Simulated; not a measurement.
# CuMn2P2O8H, a composed functional: a self-consistent calculation at fixed positions

Program: an electronic-structure code (development build), plane waves with its own PAW datasets. The cell is a crystal's, with a point defect. It was generated, and needn't be a real material.

## Input

Lengths are in Å, energies in eV and positions fractional. Keys for the starting density, mixing and convergence are left out.

```yaml
crystal:
  lattice:
    - [4.851939, 0.091852, -0.051322]
    - [2.036493, 5.078126, 0.088165]
    - [0.365702, 2.088171, 6.473896]
  atoms:
    - { symbol: Cu, position: [0.483864, 0.977877, 0.51592] }
    - { symbol: Mn, position: [0.222915, 0.759785, 0.179652] }
    - { symbol: Mn, position: [0.788174, 0.249965, 0.812934] }
    - { symbol: P, position: [0.871889, 0.343423, 0.292887] }
    - { symbol: P, position: [0.129084, 0.652013, 0.709404] }
    - { symbol: O, position: [0.152239, 0.340087, 0.33176] }
    - { symbol: O, position: [0.806216, 0.652251, 0.667437] }
    - { symbol: O, position: [0.749273, 0.214762, 0.488432] }
    - { symbol: O, position: [0.269434, 0.75938, 0.513407] }
    - { symbol: O, position: [0.90682, 0.148404, 0.141738] }
    - { symbol: O, position: [0.100671, 0.882435, 0.850132] }
    - { symbol: O, position: [0.676679, 0.623878, 0.172478] }
    - { symbol: O, position: [0.331097, 0.373302, 0.833704] }
    - { symbol: H, position: [0.544667, 0.920947, 0.891789] }
kpoints:
  mp_grid: { grid: [4, 4, 3], shift: [0.0, 0.0, 0.0] }
magnetization:
  spin_polarized: false
scf:
  occupations: { method: tetrahedron }
  lower_state_search: "off"
hamiltonian:
  pseudopotentials: { kind: paw }
  xc: { exchange: pbe, correlation: lda }
basis:
  ecutwfc: 420
```

## Result

- Free energy: -20662.6535 eV per cell, -1475.9038 eV per atom (its zero depends on the PAW datasets)
- Valence electrons: 108
- k-points at the start of the run: 26
- Spin: not polarised

Electrons near each atom are the smooth valence density's integral over a sphere (radii in Å: Cu 1.40, Mn 1.40, P 1.39, O 0.95, H 0.66). The spheres may overlap, only waves up to 11 Å⁻¹ are summed, and the values aren't ionic charges.

| Atom | Electrons |
|---|---|
| Cu 1 | 18.98 |
| Mn 2 | 14.18 |
| Mn 3 | 14.36 |
| P 4 | 10.84 |
| P 5 | 9.10 |
| O 6 | 6.10 |
| O 7 | 5.88 |
| O 8 | 5.96 |
| O 9 | 5.97 |
| O 10 | 5.80 |
| O 11 | 5.72 |
| O 12 | 6.02 |
| O 13 | 5.99 |
| H 14 | 0.49 |

Long-wave Fourier components of the smooth valence density, as the integral over the cell of the density times exp(-iG·r), in electrons:

| h k l | d, Å | Re | Im |
|---|---|---|---|
| 0 0 1 | 6.431 | -12.3 | 2.67 |
| 0 1 0 | 4.763 | 9.81 | 1.73 |
| 0 1 1 | 4.616 | -3.09 | -0.22 |
| 1 0 0 | 4.453 | -0.44 | -0.98 |
| 1 1 0 | 4.179 | 15.0 | -8.10 |
| 1 1 1 | 3.889 | 13.8 | 1.82 |
| 1 0 -1 | 3.818 | 29.2 | 3.27 |
| 1 0 1 | 3.522 | 5.05 | -1.75 |
| 0 1 -1 | 3.341 | -21.0 | -3.88 |
| 0 0 2 | 3.215 | -5.42 | -2.97 |
| 1 1 -1 | 3.215 | 29.8 | 4.18 |
| 0 1 2 | 3.192 | 46.1 | 0.51 |
| 1 1 2 | 2.847 | -21.8 | 0.25 |
| 1 -1 -1 | 2.789 | 10.7 | -0.81 |

This state isn't known to be the ground state. Spin polarisation was switched off, and a magnetic state may lie much lower.
